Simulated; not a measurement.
# EuP2Mn2, PBE +U: a self-consistent calculation at fixed positions

Program: an electronic-structure code (development build), plane waves with its own PAW datasets. The cell is strained, with displaced atoms. It was generated, and needn't be a real material.

## Input

Lengths are in Å, energies in eV and positions fractional. Keys for the starting density, mixing and convergence are left out.

```yaml
crystal:
  lattice:
    - [2.088277, 3.637732, 0.000784]
    - [-2.104057, 3.646843, 0.005412]
    - [-0.007858, 0.006074, 7.122417]
  atoms:
    - { symbol: Eu, position: [0.033395, 0.984817, 0.010582] }
    - { symbol: P, position: [0.396462, 0.297192, 0.270582] }
    - { symbol: P, position: [0.654304, 0.716717, 0.749598] }
    - { symbol: Mn, position: [0.351264, 0.247173, 0.636556] }
    - { symbol: Mn, position: [0.702034, 0.718103, 0.330574] }
kpoints:
  mp_grid: { grid: [5, 5, 3], shift: [0.0, 0.0, 0.5] }
magnetization:
  spin_polarized: true
scf:
  occupations: { method: fermi_dirac }
hamiltonian:
  pseudopotentials: { kind: paw }
  xc: pbe
  hubbard:
    projectors: all-electron-ortho-atomic
    sites: [{ species: Eu, l: f, u: 4.62, j: 0.65 }]
basis:
  ecutwfc: 420
```

## Result

- Free energy: -18076.9625 eV per cell, -3615.3925 eV per atom (its zero depends on the PAW datasets)
- Energy extrapolated to zero smearing: -18076.9166 eV per cell
- Valence electrons: 57
- k-points at the start of the run: 38
- Spin: collinear
- Total spin moment of the cell: about 7.0 μB

Electrons near each atom are the smooth valence density's integral over a sphere (radii in Å: Eu 1.40, P 1.39, Mn 1.40). The spheres may overlap, only waves up to 11 Å⁻¹ are summed, and the values aren't ionic charges. The spin moments are the program's own, from other spheres that don't overlap.

| Atom | Electrons | Spin moment, μB |
|---|---|---|
| Eu 1 | 14.87 | 6.79 |
| P 2 | 4.76 | -0.01 |
| P 3 | 4.70 | -0.04 |
| Mn 4 | 14.27 | 3.32 |
| Mn 5 | 14.28 | -3.35 |

Eigenvalues of the Hubbard occupation matrices (spin up; spin down):

- Eu 1 4f: 0.96 0.97 0.98 0.98 0.99 0.99 0.99; 0.00 0.00 0.00 0.00 0.00 0.00 0.00

Long-wave Fourier components of the smooth valence density, as its integral over the cell times exp(-iG·r), in electrons:

| h k l | d, Å | Re | Im |
|---|---|---|---|
| 0 0 1 | 7.122 | -1.35 | -2.61 |
| 1 1 0 | 3.642 | -10.9 | 0.39 |
| 0 1 0 | 3.640 | 8.09 | 0.96 |
| 1 0 0 | 3.627 | -2.67 | -0.04 |
| 0 0 2 | 3.561 | -1.52 | -2.47 |
| 0 1 1 | 3.245 | 24.6 | 4.71 |
| 1 1 1 | 3.245 | 14.9 | -2.82 |
| 1 1 -1 | 3.241 | 26.6 | -3.24 |
| 0 1 -1 | 3.238 | -2.10 | 1.64 |
| 1 0 -1 | 3.233 | 3.66 | 0.96 |
| 1 0 1 | 3.231 | 28.5 | -3.57 |
| 0 1 2 | 2.549 | -6.76 | -5.67 |
| 1 1 2 | 2.549 | 23.6 | -0.19 |
| 1 1 -2 | 2.544 | 6.16 | 1.03 |

This state isn't known to be the ground state.
